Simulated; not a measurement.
# Sm2Fe2Ga6, PBE: a self-consistent calculation at fixed positions

Program: an electronic-structure code (development build), plane waves with its own PAW datasets. The cell is a known structure type with other elements put in, at an estimated volume. It was generated, and needn't be a real material.

## Input

Lengths are in Å, energies in eV and positions fractional. Keys for the starting density, mixing and convergence are left out.

```yaml
crystal:
  lattice:
    - [4.1052, 4.1052, 0.0]
    - [-4.1052, 4.1052, 0.0]
    - [2.0526, 2.0526, -5.228852]
  atoms:
    - { symbol: Sm, position: [0.1483, 0.0, 0.7034], spin: 5.0 }
    - { symbol: Sm, position: [0.6483, 0.5, 0.7034], spin: 5.0 }
    - { symbol: Fe, position: [0.02047, 0.5, 0.95906], spin: -4.0 }
    - { symbol: Fe, position: [0.52047, 0.0, 0.95906], spin: -4.0 }
    - { symbol: Ga, position: [0.14813, 0.75, 0.20374] }
    - { symbol: Ga, position: [0.64813, 0.25, 0.20374] }
    - { symbol: Ga, position: [0.14813, 0.25, 0.20374] }
    - { symbol: Ga, position: [0.64813, 0.75, 0.20374] }
    - { symbol: Ga, position: [0.24362, 0.5, 0.51276] }
    - { symbol: Ga, position: [0.74362, 0.0, 0.51276] }
kpoints:
  mp_grid: { grid: [4, 3, 4], shift: [0.0, 0.5, 0.5] }
magnetization:
  spin_polarized: true
scf:
  occupations: { method: fermi_dirac, width: 0.0193 }
hamiltonian:
  pseudopotentials: { kind: paw }
  xc: pbe
basis:
  ecutwfc: 420
```

## Result

- Free energy: -48150.8607 eV per cell, -4815.0861 eV per atom (its zero depends on the PAW datasets)
- Energy extrapolated to zero smearing: -48150.8478 eV per cell
- Valence electrons: 142
- k-points at the start of the run: 24 (the crystal's symmetry wasn't imposed)
- Spin: collinear
- Total spin moment of the cell: about 7.5 μB

Electrons near each atom are the smooth valence density's integral over a sphere (radii in Å: Sm 1.40, Fe 1.40, Ga 1.40). The spheres may overlap, only waves up to 11 Å⁻¹ are summed, and the values aren't ionic charges. The spin moments are the program's own, from other spheres that don't overlap.

| Atom | Electrons | Spin moment, μB |
|---|---|---|
| Sm 1 | 13.80 | 5.53 |
| Sm 2 | 13.80 | 5.53 |
| Fe 3 | 15.82 | -1.93 |
| Fe 4 | 15.82 | -1.93 |
| Ga 5 | 12.26 | 0.01 |
| Ga 6 | 12.26 | 0.01 |
| Ga 7 | 12.26 | 0.01 |
| Ga 8 | 12.26 | 0.01 |
| Ga 9 | 12.38 | -0.01 |
| Ga 10 | 12.38 | -0.01 |

Long-wave Fourier components of the smooth valence density, as its integral over the cell times exp(-iG·r), in electrons:

| h k l | d, Å | Re | Im |
|---|---|---|---|
| 0 0 1 | 5.229 | 10.5 | -9.94 |
| 1 1 0 | 3.821 | -13.8 | 6.65 |
| 1 1 1 | 3.821 | -13.8 | -6.65 |
| 1 -1 0 | 3.821 | -13.8 | 6.65 |
| 1 -1 1 | 3.821 | -13.8 | -6.65 |
| 0 2 0 | 2.903 | 21.3 | 0.00 |
| 2 0 1 | 2.903 | 21.3 | 0.00 |
| 1 1 2 | 2.657 | -32.0 | 14.1 |
| 1 1 -1 | 2.657 | -32.0 | -14.1 |
| 1 -1 2 | 2.657 | -32.0 | 14.1 |
| 1 -1 -1 | 2.657 | -32.0 | -14.1 |
| 0 0 2 | 2.614 | -5.74 | -19.2 |
| 0 2 1 | 2.538 | -10.2 | 51.9 |
| 0 2 -1 | 2.538 | -10.2 | -51.9 |

This state isn't known to be the ground state. An open f shell has many self-consistent states, and a run often ends in a higher one.
